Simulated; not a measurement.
# SnMn, a composed functional: a self-consistent calculation at fixed positions

Program: an electronic-structure code (development build), plane waves with its own PAW datasets. The cell is a crystal's, with a point defect. It was generated, and needn't be a real material.

## Input

Lengths are in Å, energies in eV and positions fractional. Keys for the starting density, mixing and convergence are left out.

```yaml
crystal:
  lattice:
    - [0.168268, 3.044611, 3.17635]
    - [3.285573, 0.004798, 3.33982]
    - [3.124613, 3.047122, 0.165758]
  atoms:
    - { symbol: Sn, position: [0.030256, 0.002182, 0.94634] }
    - { symbol: Mn, position: [0.494557, 0.525782, 0.599209] }
kpoints:
  mp_grid: { grid: [5, 5, 5], shift: [0.0, 0.0, 0.0] }
magnetization:
  spin_polarized: false
scf:
  occupations: { method: fermi_dirac }
  lower_state_search: "off"
hamiltonian:
  pseudopotentials: { kind: paw }
  xc:
    exchange: { pbe: { weight: 1.0, kappa: 1.197, mu: 0.1004 } }
    correlation: pbe
basis:
  ecutwfc: 420
```

## Result

- Free energy: -9772.6013 eV per cell, -4886.3006 eV per atom (its zero depends on the PAW datasets)
- Energy extrapolated to zero smearing: -9772.4637 eV per cell
- Valence electrons: 29
- k-points at the start of the run: 63
- Spin: not polarised

Electrons near each atom are the smooth valence density's integral over a sphere (radii in Å: Sn 1.40, Mn 1.40). The spheres may overlap, only waves up to 11 Å⁻¹ are summed, and the values aren't ionic charges.

| Atom | Electrons |
|---|---|
| Sn 1 | 12.10 |
| Mn 2 | 13.94 |

Long-wave Fourier components of the smooth valence density, as its integral over the cell times exp(-iG·r), in electrons:

| h k l | d, Å | Re | Im |
|---|---|---|---|
| 1 1 1 | 3.716 | 1.04 | 9.26 |
| 0 1 0 | 3.708 | -1.89 | 1.75 |
| 0 0 1 | 3.469 | -0.47 | 9.65 |
| 1 0 0 | 3.465 | -2.27 | -2.11 |
| 1 1 0 | 3.162 | 18.8 | -3.08 |
| 0 1 1 | 3.108 | 15.2 | -4.84 |
| 1 0 1 | 3.043 | 16.6 | -4.61 |
| 1 2 1 | 2.342 | 11.5 | -6.12 |
| 2 1 1 | 2.193 | 12.1 | -5.77 |
| 0 1 -1 | 2.192 | 12.9 | 1.66 |
| 1 1 2 | 2.177 | 6.73 | -5.41 |
| 1 -1 0 | 2.172 | 13.6 | 0.58 |
| 1 0 -1 | 2.109 | 11.2 | 2.07 |
| 2 2 1 | 1.955 | 0.40 | 5.45 |

This state isn't known to be the ground state.
